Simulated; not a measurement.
# Cd3C6S6, a composed functional: a self-consistent calculation at fixed positions

Program: an electronic-structure code (development build), plane waves with its own PAW datasets. The cell is a slab in vacuum. It was generated, and needn't be a real material.

## Input

Lengths are in Å, energies in eV and positions fractional. Keys for the starting density, mixing and convergence are left out.

```yaml
crystal:
  lattice:
    - [3.710542, 0.0, 0.0]
    - [-0.164627, 8.872689, 0.0]
    - [0.0, 0.0, 18.905667]
  atoms:
    - { symbol: Cd, position: [0.460771, 0.853832, 0.283478] }
    - { symbol: Cd, position: [0.48415, 0.095549, 0.077228] }
    - { symbol: Cd, position: [0.501371, 0.60951, 0.074476] }
    - { symbol: C, position: [0.991831, 0.224846, 0.243072] }
    - { symbol: C, position: [0.98776, 0.359666, 0.204236] }
    - { symbol: C, position: [0.945011, 0.486146, 0.241502] }
    - { symbol: C, position: [0.957118, 0.500959, 0.316694] }
    - { symbol: C, position: [0.949144, 0.359437, 0.35388] }
    - { symbol: C, position: [0.919896, 0.235641, 0.315074] }
    - { symbol: S, position: [0.954781, 0.043858, 0.199798] }
    - { symbol: S, position: [0.981235, 0.34927, 0.113827] }
    - { symbol: S, position: [0.976168, 0.674132, 0.195714] }
    - { symbol: S, position: [0.891441, 0.670305, 0.364105] }
    - { symbol: S, position: [0.973766, 0.871705, 0.037706] }
    - { symbol: S, position: [0.941524, 0.058669, 0.366573] }
kpoints:
  mp_grid: { grid: [5, 2, 1], shift: [0.0, 0.5, 0.0] }
magnetization:
  spin_polarized: false
scf:
  occupations: { method: fermi_dirac }
  lower_state_search: "off"
hamiltonian:
  pseudopotentials: { kind: paw }
  xc: { exchange: r2scan, correlation: pbe }
basis:
  ecutwfc: 500
```

## Result

- Free energy: -31743.1378 eV per cell, -2116.2092 eV per atom (its zero depends on the PAW datasets)
- Energy extrapolated to zero smearing: -31743.0443 eV per cell
- Valence electrons: 120
- k-points at the start of the run: 5
- Spin: not polarised

Electrons near each atom are the smooth valence density's integral over a sphere (radii in Å: Cd 1.40, C 1.06, S 1.32). The spheres may overlap, only waves up to 11 Å⁻¹ are summed, and the values aren't ionic charges.

| Atom | Electrons |
|---|---|
| Cd 1 | 18.42 |
| Cd 2 | 18.40 |
| Cd 3 | 18.35 |
| C 4 | 4.60 |
| C 5 | 4.82 |
| C 6 | 4.59 |
| C 7 | 4.48 |
| C 8 | 4.36 |
| C 9 | 4.71 |
| S 10 | 5.46 |
| S 11 | 5.58 |
| S 12 | 5.38 |
| S 13 | 5.43 |
| S 14 | 5.12 |
| S 15 | 5.28 |

Long-wave Fourier components of the smooth valence density, as its integral over the cell times exp(-iG·r), in electrons:

| h k l | d, Å | Re | Im |
|---|---|---|---|
| 0 0 1 | 18.906 | 32.9 | -84.5 |
| 0 0 2 | 9.453 | -16.4 | -20.6 |
| 0 1 0 | 8.873 | 7.20 | 8.73 |
| 0 1 1 | 8.032 | 6.86 | -4.28 |
| 0 1 -1 | 8.032 | -4.98 | 5.10 |
| 0 1 2 | 6.469 | -6.33 | -0.30 |
| 0 1 -2 | 6.469 | 2.83 | -5.50 |
| 0 0 3 | 6.302 | 22.6 | -18.6 |
| 0 1 3 | 5.138 | 0.89 | 13.5 |
| 0 1 -3 | 5.138 | 12.4 | 6.25 |
| 0 0 4 | 4.726 | -3.50 | -46.0 |
| 0 2 0 | 4.436 | 4.17 | -13.9 |
| 0 2 1 | 4.319 | 6.69 | -21.8 |
| 0 2 -1 | 4.319 | 8.47 | -22.2 |

This state isn't known to be the ground state.
